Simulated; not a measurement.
# Ge7SiLi8, a composed functional: a self-consistent calculation at fixed positions

Program: an electronic-structure code (development build), plane waves with its own PAW datasets. The cell is a crystal's, with a point defect. It was generated, and needn't be a real material.

## Input

Lengths are in Å, energies in eV and positions fractional. Keys for the starting density, mixing and convergence are left out.

```yaml
crystal:
  lattice:
    - [-0.031965, 0.06032, 5.731458]
    - [4.813276, -4.814424, 2.787835]
    - [4.743238, 4.71242, -2.841796]
  atoms:
    - { symbol: Ge, position: [0.548087, 0.140306, 0.068135] }
    - { symbol: Ge, position: [0.219683, 0.434805, 0.159552] }
    - { symbol: Si, position: [0.197841, 0.317067, 0.443758] }
    - { symbol: Ge, position: [0.983042, 0.08871, 0.358348] }
    - { symbol: Ge, position: [0.429304, 0.852081, 0.956732] }
    - { symbol: Ge, position: [0.758355, 0.563905, 0.796272] }
    - { symbol: Ge, position: [0.842966, 0.641467, 0.556172] }
    - { symbol: Ge, position: [0.985825, 0.981888, 0.680095] }
    - { symbol: Li, position: [0.962629, 0.191988, 0.955771] }
    - { symbol: Li, position: [0.61457, 0.564203, 0.166386] }
    - { symbol: Li, position: [0.686664, 0.297549, 0.530198] }
    - { symbol: Li, position: [0.49992, 0.941275, 0.277136] }
    - { symbol: Li, position: [0.043037, 0.797427, 0.056479] }
    - { symbol: Li, position: [0.375096, 0.457355, 0.78336] }
    - { symbol: Li, position: [0.269655, 0.693105, 0.419273] }
    - { symbol: Li, position: [0.447725, 0.072534, 0.694009] }
kpoints:
  mp_grid: { grid: [4, 3, 3], shift: [0.0, 0.0, 0.5] }
magnetization:
  spin_polarized: false
scf:
  occupations: { method: fermi_dirac }
  lower_state_search: "off"
hamiltonian:
  pseudopotentials: { kind: paw }
  xc: { exchange: r2scan, correlation: pbe }
basis:
  ecutwfc: 500
```

## Result

- Free energy: -32399.2833 eV per cell, -2024.9552 eV per atom (its zero depends on the PAW datasets)
- Energy extrapolated to zero smearing: -32399.2609 eV per cell
- Valence electrons: 126
- k-points at the start of the run: 19
- Spin: not polarised

Electrons near each atom are the smooth valence density's integral over a sphere (radii in Å: Ge 1.40, Si 1.40, Li 1.40). The spheres may overlap, only waves up to 11 Å⁻¹ are summed, and the values aren't ionic charges.

| Atom | Electrons |
|---|---|
| Ge 1 | 13.17 |
| Ge 2 | 13.08 |
| Si 3 | 3.41 |
| Ge 4 | 13.18 |
| Ge 5 | 13.18 |
| Ge 6 | 13.12 |
| Ge 7 | 13.11 |
| Ge 8 | 13.02 |
| Li 9 | 2.79 |
| Li 10 | 2.77 |
| Li 11 | 2.98 |
| Li 12 | 2.95 |
| Li 13 | 2.69 |
| Li 14 | 2.78 |
| Li 15 | 2.70 |
| Li 16 | 2.82 |

Long-wave Fourier components of the smooth valence density, as its integral over the cell times exp(-iG·r), in electrons:

| h k l | d, Å | Re | Im |
|---|---|---|---|
| 0 1 0 | 6.839 | 6.40 | 2.13 |
| 0 0 1 | 6.696 | 6.70 | 3.82 |
| 1 0 0 | 4.964 | 7.12 | 7.44 |
| 1 0 -1 | 4.938 | -12.4 | -16.5 |
| 1 1 0 | 4.891 | -5.79 | -5.06 |
| 1 1 -1 | 4.873 | -26.6 | 2.39 |
| 0 1 -1 | 4.792 | 20.2 | -0.53 |
| 0 1 1 | 4.777 | -17.1 | -4.88 |
| 1 -1 0 | 3.490 | 8.12 | -3.88 |
| 1 -1 -1 | 3.478 | -46.7 | -0.16 |
| 1 0 1 | 3.435 | -47.5 | -7.92 |
| 0 2 0 | 3.420 | 20.3 | -17.3 |
| 1 2 0 | 3.414 | 44.7 | -9.61 |
| 1 2 -1 | 3.411 | 11.4 | 3.66 |

This state isn't known to be the ground state.
